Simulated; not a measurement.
# Pb3Th, r2SCAN: a self-consistent calculation at fixed positions

Program: an electronic-structure code (development build), plane waves with its own PAW datasets. The cell is strained, with displaced atoms. It was generated, and needn't be a real material.

## Input

Lengths are in Å, energies in eV and positions fractional. Keys for the starting density, mixing and convergence are left out.

```yaml
crystal:
  lattice:
    - [4.909096, -0.061307, -0.066171]
    - [-0.061307, 4.777943, -0.037665]
    - [-0.066171, -0.037665, 4.799929]
  atoms:
    - { symbol: Pb, position: [0.977714, 0.493192, 0.471716] }
    - { symbol: Pb, position: [0.435349, 0.981443, 0.505719] }
    - { symbol: Pb, position: [0.459281, 0.493826, 0.030688] }
    - { symbol: Th, position: [0.055917, 0.035971, 0.006288] }
kpoints:
  mp_grid: { grid: [4, 4, 4], shift: [0.5, 0.5, 0.0] }
magnetization:
  spin_polarized: false
scf:
  occupations: { method: fermi_dirac }
  lower_state_search: "off"
hamiltonian:
  pseudopotentials: { kind: paw }
  xc: r2scan
basis:
  ecutwfc: 500
```

## Result

- Free energy: -49007.1356 eV per cell, -12251.7839 eV per atom (its zero depends on the PAW datasets)
- Energy extrapolated to zero smearing: -49007.0769 eV per cell
- Valence electrons: 54
- k-points at the start of the run: 32
- Spin: not polarised

Electrons near each atom are the smooth valence density's integral over a sphere (radii in Å: Pb 1.40, Th 1.40). The spheres may overlap, only waves up to 11 Å⁻¹ are summed, and the values aren't ionic charges.

| Atom | Electrons |
|---|---|
| Pb 1 | 12.17 |
| Pb 2 | 12.20 |
| Pb 3 | 12.19 |
| Th 4 | 8.61 |

Long-wave Fourier components of the smooth valence density, as its integral over the cell times exp(-iG·r), in electrons:

| h k l | d, Å | Re | Im |
|---|---|---|---|
| 1 0 0 | 4.907 | -2.62 | -8.15 |
| 0 0 1 | 4.798 | -3.35 | -3.85 |
| 0 1 0 | 4.776 | -3.57 | -1.31 |
| 1 0 -1 | 3.479 | -3.98 | -1.31 |
| 1 -1 0 | 3.467 | -3.58 | -2.13 |
| 0 1 -1 | 3.413 | -3.58 | -5.27 |
| 1 0 1 | 3.384 | -4.33 | -2.03 |
| 1 1 0 | 3.379 | -3.76 | -5.97 |
| 0 1 1 | 3.358 | -4.06 | 1.17 |
| 1 -1 -1 | 2.821 | 23.3 | 4.17 |
| 1 1 -1 | 2.803 | 21.8 | 5.28 |
| 1 -1 1 | 2.800 | 23.5 | 3.23 |
| 1 1 1 | 2.724 | 21.3 | 4.42 |
| 2 0 0 | 2.453 | 16.5 | 7.24 |

This state isn't known to be the ground state.
